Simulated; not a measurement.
# Na2Al2H8, a composed functional: a self-consistent calculation at fixed positions

Program: an electronic-structure code (development build), plane waves with its own PAW datasets. The cell is strained, with displaced atoms. It was generated, and needn't be a real material.

## Input

Lengths are in Å, energies in eV and positions fractional. Keys for the starting density, mixing and convergence are left out.

```yaml
crystal:
  lattice:
    - [-0.001239, 4.893676, 0.036406]
    - [4.853, -0.001239, -0.001806]
    - [2.427854, 2.406421, -5.285043]
  atoms:
    - { symbol: Na, position: [0.404949, 0.132964, 0.716308] }
    - { symbol: Na, position: [0.622899, 0.890648, 0.259516] }
    - { symbol: Al, position: [0.89669, 0.627102, 0.741199] }
    - { symbol: Al, position: [0.124485, 0.349603, 0.264422] }
    - { symbol: H, position: [0.613719, 0.316881, 0.917104] }
    - { symbol: H, position: [0.848691, 0.401752, 0.404804] }
    - { symbol: H, position: [0.981059, 0.809137, 0.913236] }
    - { symbol: H, position: [0.250687, 0.139647, 0.442298] }
    - { symbol: H, position: [0.362856, 0.688485, 0.111119] }
    - { symbol: H, position: [0.16897, 0.572096, 0.568235] }
    - { symbol: H, position: [0.046211, 0.211067, 0.066257] }
    - { symbol: H, position: [0.718291, 0.869429, 0.552474] }
kpoints:
  mp_grid: { grid: [4, 4, 4], shift: [0.0, 0.0, 0.5] }
magnetization:
  spin_polarized: false
scf:
  occupations: { method: methfessel_paxton, width: 0.0125 }
  lower_state_search: "off"
hamiltonian:
  pseudopotentials: { kind: paw }
  xc: { exchange: { rpw86: 0.6, b88: 0.4 }, correlation: pbe }
basis:
  ecutwfc: 420
```

## Result

- Free energy: -4204.1835 eV per cell, -350.3486 eV per atom (its zero depends on the PAW datasets)
- Energy extrapolated to zero smearing: -4204.1835 eV per cell
- Valence electrons: 32
- k-points at the start of the run: 32
- Spin: not polarised

Electrons near each atom are the smooth valence density's integral over a sphere (radii in Å: Na 1.40, Al 1.40, H 0.66). The spheres may overlap, only waves up to 11 Å⁻¹ are summed, and the values aren't ionic charges.

| Atom | Electrons |
|---|---|
| Na 1 | 8.30 |
| Na 2 | 8.31 |
| Al 3 | 2.35 |
| Al 4 | 2.68 |
| H 5 | 0.69 |
| H 6 | 0.81 |
| H 7 | 0.67 |
| H 8 | 0.76 |
| H 9 | 0.69 |
| H 10 | 0.77 |
| H 11 | 0.68 |
| H 12 | 0.69 |

Long-wave Fourier components of the smooth valence density, as the integral over the cell of the density times exp(-iG·r), in electrons:

| h k l | d, Å | Re | Im |
|---|---|---|---|
| 0 0 1 | 5.302 | -2.57 | -0.38 |
| 1 0 0 | 4.468 | -8.31 | 0.58 |
| 1 0 1 | 4.418 | 8.19 | -0.07 |
| 0 1 1 | 4.414 | 6.29 | 0.09 |
| 0 1 0 | 4.412 | 8.65 | -1.11 |
| 1 -1 0 | 3.447 | -1.94 | 0.33 |
| 1 1 1 | 3.445 | 1.21 | -0.03 |
| 1 -1 -1 | 2.904 | -13.7 | 0.60 |
| 1 1 0 | 2.902 | -13.4 | 2.03 |
| 1 0 -1 | 2.886 | -5.81 | 1.11 |
| 1 1 2 | 2.876 | 13.3 | 0.04 |
| 1 -1 1 | 2.875 | 15.0 | 0.55 |
| 0 1 2 | 2.858 | -9.18 | -1.15 |
| 0 1 -1 | 2.856 | -8.68 | 1.39 |

This state isn't known to be the ground state.
